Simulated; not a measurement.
# Ga6La2Pd4, r2SCAN +U: a self-consistent calculation at fixed positions

Program: an electronic-structure code (development build), plane waves with its own PAW datasets. The cell is strained, with displaced atoms. It was generated, and needn't be a real material.

## Input

Lengths are in Å, energies in eV and positions fractional. Keys for the starting density, mixing and convergence are left out.

```yaml
crystal:
  lattice:
    - [5.62346, 0.019065, -0.013727]
    - [-2.795219, 4.680014, -0.013115]
    - [-0.021563, -0.036238, 8.391819]
  atoms:
    - { symbol: Ga, position: [0.491045, 0.013532, 0.236035] }
    - { symbol: Ga, position: [0.514558, 0.008597, 0.752496] }
    - { symbol: Ga, position: [0.487774, 0.4909, 0.250458] }
    - { symbol: Ga, position: [0.50541, 0.493117, 0.755381] }
    - { symbol: Ga, position: [0.993195, 0.48563, 0.253251] }
    - { symbol: Ga, position: [0.994781, 0.502857, 0.738125] }
    - { symbol: La, position: [0.004171, 0.994706, 0.997736] }
    - { symbol: La, position: [0.996128, 0.008369, 0.503219] }
    - { symbol: Pd, position: [0.332227, 0.683002, 0.991168] }
    - { symbol: Pd, position: [0.319303, 0.663277, 0.498158] }
    - { symbol: Pd, position: [0.668593, 0.33293, 0.997356] }
    - { symbol: Pd, position: [0.669231, 0.333038, 0.493062] }
kpoints:
  mp_grid: { grid: [4, 4, 2], shift: [0.0, 0.0, 0.0] }
magnetization:
  spin_polarized: false
scf:
  occupations: { method: methfessel_paxton, width: 0.0145 }
  lower_state_search: "off"
hamiltonian:
  pseudopotentials: { kind: paw }
  xc: r2scan
  hubbard:
    projectors: all-electron-ortho-atomic
    sites: [{ species: Pd, l: d, u: 1.8, j: 0.87 }]
basis:
  ecutwfc: 500
```

## Result

- Free energy: -63221.5378 eV per cell, -5268.4615 eV per atom (its zero depends on the PAW datasets)
- Energy extrapolated to zero smearing: -63221.5377 eV per cell
- Valence electrons: 172
- k-points at the start of the run: 20
- Spin: not polarised

Electrons near each atom are the smooth valence density's integral over a sphere (radii in Å: Ga 1.40, La 1.40, Pd 1.40). The spheres may overlap, only waves up to 11 Å⁻¹ are summed, and the values aren't ionic charges.

| Atom | Electrons |
|---|---|
| Ga 1 | 12.21 |
| Ga 2 | 12.22 |
| Ga 3 | 12.13 |
| Ga 4 | 12.15 |
| Ga 5 | 12.15 |
| Ga 6 | 12.18 |
| La 7 | 8.11 |
| La 8 | 8.12 |
| Pd 9 | 17.51 |
| Pd 10 | 17.48 |
| Pd 11 | 17.57 |
| Pd 12 | 17.55 |

Eigenvalues of the Hubbard occupation matrices (for one spin):

- Pd 9 4d: 0.91 0.91 0.94 0.95 0.95
- Pd 10 4d: 0.90 0.91 0.94 0.95 0.95
- Pd 11 4d: 0.91 0.91 0.94 0.95 0.95
- Pd 12 4d: 0.91 0.91 0.94 0.95 0.95

Long-wave Fourier components of the smooth valence density, as its integral over the cell times exp(-iG·r), in electrons:

| h k l | d, Å | Re | Im |
|---|---|---|---|
| 0 0 1 | 8.392 | 0.47 | 0.63 |
| 1 0 0 | 4.838 | -36.5 | 0.26 |
| 1 -1 0 | 4.808 | -40.8 | -2.87 |
| 0 1 0 | 4.689 | -36.9 | -3.08 |
| 1 0 -1 | 4.207 | -1.74 | 0.13 |
| 0 0 2 | 4.196 | 6.54 | 1.69 |
| 1 0 1 | 4.175 | -5.26 | 0.18 |
| 1 -1 1 | 4.172 | -0.85 | -1.49 |
| 1 -1 -1 | 4.172 | 0.46 | -1.28 |
| 0 1 -1 | 4.109 | 5.87 | 1.01 |
| 0 1 1 | 4.079 | 0.81 | 1.43 |
| 1 0 -2 | 3.183 | 4.20 | 0.93 |
| 1 -1 2 | 3.162 | 0.15 | 1.86 |
| 1 -1 -2 | 3.161 | 0.81 | -0.66 |

This state isn't known to be the ground state.
